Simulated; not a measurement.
# PbO3Cr, B3LYP: a self-consistent calculation at fixed positions

Program: an electronic-structure code (development build), plane waves with its own PAW datasets. The cell is a known structure type with other elements put in, at an estimated volume. It was generated, and needn't be a real material.

## Input

Lengths are in Å, energies in eV and positions fractional. Keys for the starting density, mixing and convergence are left out.

```yaml
crystal:
  lattice:
    - [2.909333, 2.912791, 0.0]
    - [2.909333, -2.912791, 0.0]
    - [0.0, 0.0, -4.083933]
  atoms:
    - { symbol: Pb, position: [0.0, 0.0, 0.0] }
    - { symbol: O, position: [0.482, 0.038, 0.5] }
    - { symbol: O, position: [0.962, 0.518, 0.5] }
    - { symbol: O, position: [0.48, 0.52, 0.0] }
    - { symbol: Cr, position: [0.469, 0.531, 0.5], spin: 3.0 }
kpoints:
  mp_grid: { grid: [3, 3, 3], shift: [0, 0, 0] }
magnetization:
  spin_polarized: true
scf:
  occupations: { method: methfessel_paxton, width: 0.0197 }
hamiltonian:
  pseudopotentials: { kind: paw }
  xc: b3lyp
basis:
  ecutwfc: 420
```

## Result

The hybrid ran on the mesh above. Its free energy and density were then corrected to a 5×5×5 mesh, by adding the change that a BLYP run showed between the two meshes.

- Free energy: -17012.1544 eV per cell, -3402.4309 eV per atom (its zero depends on the PAW datasets)
- Valence electrons: 46
- Spin: collinear
- Total spin moment of the cell: about 2.0 μB

Electrons near each atom are the smooth valence density's integral over a sphere (radii in Å: Pb 1.40, O 0.95, Cr 1.40). The spheres may overlap, only waves up to 11 Å⁻¹ are summed, and the values aren't ionic charges. The spin moments are the program's own, from other spheres that don't overlap.

| Atom | Electrons | Spin moment, μB |
|---|---|---|
| Pb 1 | 11.66 | -0.01 |
| O 2 | 5.61 | -0.07 |
| O 3 | 5.61 | -0.07 |
| O 4 | 5.62 | -0.08 |
| Cr 5 | 13.41 | 1.96 |

Long-wave Fourier components of the smooth valence density, as its integral over the cell times exp(-iG·r), in electrons:

| h k l | d, Å | Re | Im |
|---|---|---|---|
| 0 1 0 | 4.117 | -6.31 | 2.08 |
| 1 0 0 | 4.117 | -6.31 | -2.08 |
| 0 0 1 | 4.084 | -6.43 | 0.00 |
| 1 -1 0 | 2.913 | 11.4 | 1.44 |
| 1 1 0 | 2.909 | 11.8 | 0.00 |
| 0 1 1 | 2.899 | 11.6 | -0.62 |
| 0 1 -1 | 2.899 | 11.6 | -0.63 |
| 1 0 1 | 2.899 | 11.6 | 0.62 |
| 1 0 -1 | 2.899 | 11.6 | 0.63 |
| 1 -1 1 | 2.371 | 9.09 | 0.57 |
| 1 -1 -1 | 2.371 | 9.09 | 0.57 |
| 1 1 1 | 2.369 | 9.01 | 0.00 |
| 1 1 -1 | 2.369 | 9.04 | 0.00 |
| 0 2 0 | 2.058 | 19.6 | -5.49 |

This state isn't known to be the ground state. A hybrid can settle in a wrong state on a partly filled d or f shell, so these values are doubtful.
